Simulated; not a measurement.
# Si4Cu4Tb3, a composed functional: a self-consistent calculation at fixed positions

Program: an electronic-structure code (development build), plane waves with its own PAW datasets. The cell is a slab in vacuum. It was generated, and needn't be a real material.

## Input

Lengths are in Å, energies in eV and positions fractional. Keys for the starting density, mixing and convergence are left out.

```yaml
crystal:
  lattice:
    - [6.66722, 0.0, 0.0]
    - [-3.136216, 9.47804, 0.0]
    - [0.0, 0.0, 19.0101959]
  atoms:
    - { symbol: Si, position: [0.568087, 0.166519, 0.55287152] }
    - { symbol: Si, position: [0.188871, 0.398262, 0.505756] }
    - { symbol: Cu, position: [0.106573, 0.603484, 0.44712848] }
    - { symbol: Cu, position: [0.821035, 0.274706, 0.44846495] }
    - { symbol: Cu, position: [0.480462, 0.612773, 0.4485] }
    - { symbol: Cu, position: [0.445388, 0.275048, 0.44848922] }
    - { symbol: Si, position: [0.715825, 0.789214, 0.53048578] }
    - { symbol: Si, position: [0.035578, 0.782951, 0.53135722] }
    - { symbol: Tb, position: [0.019759, 0.073996, 0.50989751] }
    - { symbol: Tb, position: [0.723727, 0.502565, 0.54999706] }
    - { symbol: Tb, position: [0.46821, 0.941442, 0.44813538] }
kpoints:
  mp_grid: { grid: [3, 2, 1], shift: [0.0, 0.0, 0.0] }
magnetization:
  spin_polarized: false
scf:
  occupations: { method: cold, width: 0.1083 }
  lower_state_search: "off"
hamiltonian:
  pseudopotentials: { kind: paw }
  xc:
    exchange: { pbe: { weight: 1.0, kappa: 1.062, mu: 0.1573 } }
    correlation: pbe
efield:
  axis: 3
  dipole_correction: true
  amplitude: -0.229
basis:
  ecutwfc: 420
```

## Result

- Free energy: -58492.1935 eV per cell, -5317.4721 eV per atom (its zero depends on the PAW datasets)
- Energy extrapolated to zero smearing: -58492.0738 eV per cell
- Valence electrons: 149
- k-points at the start of the run: 4
- Spin: not polarised

Electrons near each atom are the smooth valence density's integral over a sphere (radii in Å: Si 1.40, Cu 1.40, Tb 1.40). The spheres may overlap, only waves up to 11 Å⁻¹ are summed, and the values aren't ionic charges.

| Atom | Electrons |
|---|---|
| Si 1 | 2.99 |
| Si 2 | 3.03 |
| Cu 3 | 18.29 |
| Cu 4 | 18.31 |
| Cu 5 | 18.31 |
| Cu 6 | 18.32 |
| Si 7 | 3.40 |
| Si 8 | 3.33 |
| Tb 9 | 16.82 |
| Tb 10 | 16.84 |
| Tb 11 | 16.79 |

Long-wave Fourier components of the smooth valence density, as its integral over the cell times exp(-iG·r), in electrons:

| h k l | d, Å | Re | Im |
|---|---|---|---|
| 0 0 1 | 19.010 | -141 | -20.1 |
| 0 0 2 | 9.505 | 118 | 37.5 |
| 0 1 0 | 9.478 | -19.2 | -12.8 |
| 0 1 1 | 8.482 | 15.5 | 14.7 |
| 0 1 -1 | 8.482 | 19.5 | 9.98 |
| 0 1 2 | 6.712 | -8.82 | -15.6 |
| 0 1 -2 | 6.712 | -16.5 | -6.57 |
| 0 0 3 | 6.337 | -85.2 | -49.7 |
| 1 0 0 | 6.330 | -14.6 | 8.48 |
| 1 -1 0 | 6.248 | -11.1 | -5.37 |
| 1 0 1 | 6.005 | 5.30 | 0.79 |
| 1 0 -1 | 6.005 | 20.4 | -16.5 |
| 1 -1 1 | 5.935 | 16.6 | 15.9 |
| 1 -1 -1 | 5.935 | 2.42 | -6.45 |

This state isn't known to be the ground state.
